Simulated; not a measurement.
# Te4K4Na4, r2SCAN: a self-consistent calculation at fixed positions

Program: an electronic-structure code (development build), plane waves with its own PAW datasets. The cell matches entry 7222984 of the Crystallography Open Database, at 1.014 times its volume per atom.

## Input

Lengths are in Å, energies in eV and positions fractional. Keys for the starting density, mixing and convergence are left out.

```yaml
crystal:
  lattice:
    - [8.559162, 0.0, 0.0]
    - [0.0, 5.156993, 0.0]
    - [0.0, 0.0, 9.306494]
  atoms:
    - { symbol: Te, position: [0.2886, 0.25, 0.8934] }
    - { symbol: Te, position: [0.2114, 0.75, 0.3934] }
    - { symbol: Te, position: [0.7886, 0.25, 0.6066] }
    - { symbol: Te, position: [0.7114, 0.75, 0.1066] }
    - { symbol: K, position: [0.0133, 0.25, 0.1847] }
    - { symbol: K, position: [0.4867, 0.75, 0.6847] }
    - { symbol: K, position: [0.5133, 0.25, 0.3153] }
    - { symbol: K, position: [0.9867, 0.75, 0.8153] }
    - { symbol: Na, position: [0.147, 0.25, 0.5751] }
    - { symbol: Na, position: [0.353, 0.75, 0.0751] }
    - { symbol: Na, position: [0.647, 0.25, 0.9249] }
    - { symbol: Na, position: [0.853, 0.75, 0.4249] }
kpoints:
  mp_grid: { grid: [2, 4, 2], shift: [0.0, 0.5, 0.5] }
magnetization:
  spin_polarized: false
scf:
  occupations: { method: fermi_dirac, width: 0.0436 }
  lower_state_search: "off"
hamiltonian:
  pseudopotentials: { kind: paw }
  xc: r2scan
basis:
  ecutwfc: 500
```

## Result

- Free energy: -40118.2057 eV per cell, -3343.1838 eV per atom (its zero depends on the PAW datasets)
- Energy extrapolated to zero smearing: -40118.2057 eV per cell
- Valence electrons: 136
- k-points at the start of the run: 4
- Spin: not polarised

Electrons near each atom are the smooth valence density's integral over a sphere (radii in Å: Te 1.40, K 1.40, Na 1.40). The spheres may overlap, only waves up to 11 Å⁻¹ are summed, and the values aren't ionic charges.

| Atom | Electrons |
|---|---|
| Te 1 | 14.18 |
| Te 2 | 14.18 |
| Te 3 | 14.18 |
| Te 4 | 14.18 |
| K 5 | 7.82 |
| K 6 | 7.82 |
| K 7 | 7.82 |
| K 8 | 7.82 |
| Na 9 | 8.25 |
| Na 10 | 8.25 |
| Na 11 | 8.25 |
| Na 12 | 8.25 |

Long-wave Fourier components of the smooth valence density, as its integral over the cell times exp(-iG·r), in electrons:

| h k l | d, Å | Re | Im |
|---|---|---|---|
| 1 0 1 | 6.300 | -16.2 | 0.00 |
| 1 0 -1 | 6.300 | -16.2 | 0.00 |
| 0 0 2 | 4.653 | 11.3 | 0.00 |
| 0 1 1 | 4.511 | 20.7 | 0.00 |
| 0 1 -1 | 4.511 | -20.7 | 0.00 |
| 2 0 0 | 4.280 | -25.9 | 0.00 |
| 1 0 2 | 4.088 | 24.4 | 0.00 |
| 1 0 -2 | 4.088 | -24.4 | 0.00 |
| 1 1 1 | 3.990 | -15.7 | 0.00 |
| 1 1 -1 | 3.990 | -15.7 | 0.00 |
| 1 -1 1 | 3.990 | 15.7 | 0.00 |
| 1 -1 -1 | 3.990 | 15.7 | 0.00 |
| 2 0 1 | 3.888 | -4.37 | 0.00 |
| 2 0 -1 | 3.888 | 4.37 | 0.00 |

This state isn't known to be the ground state.
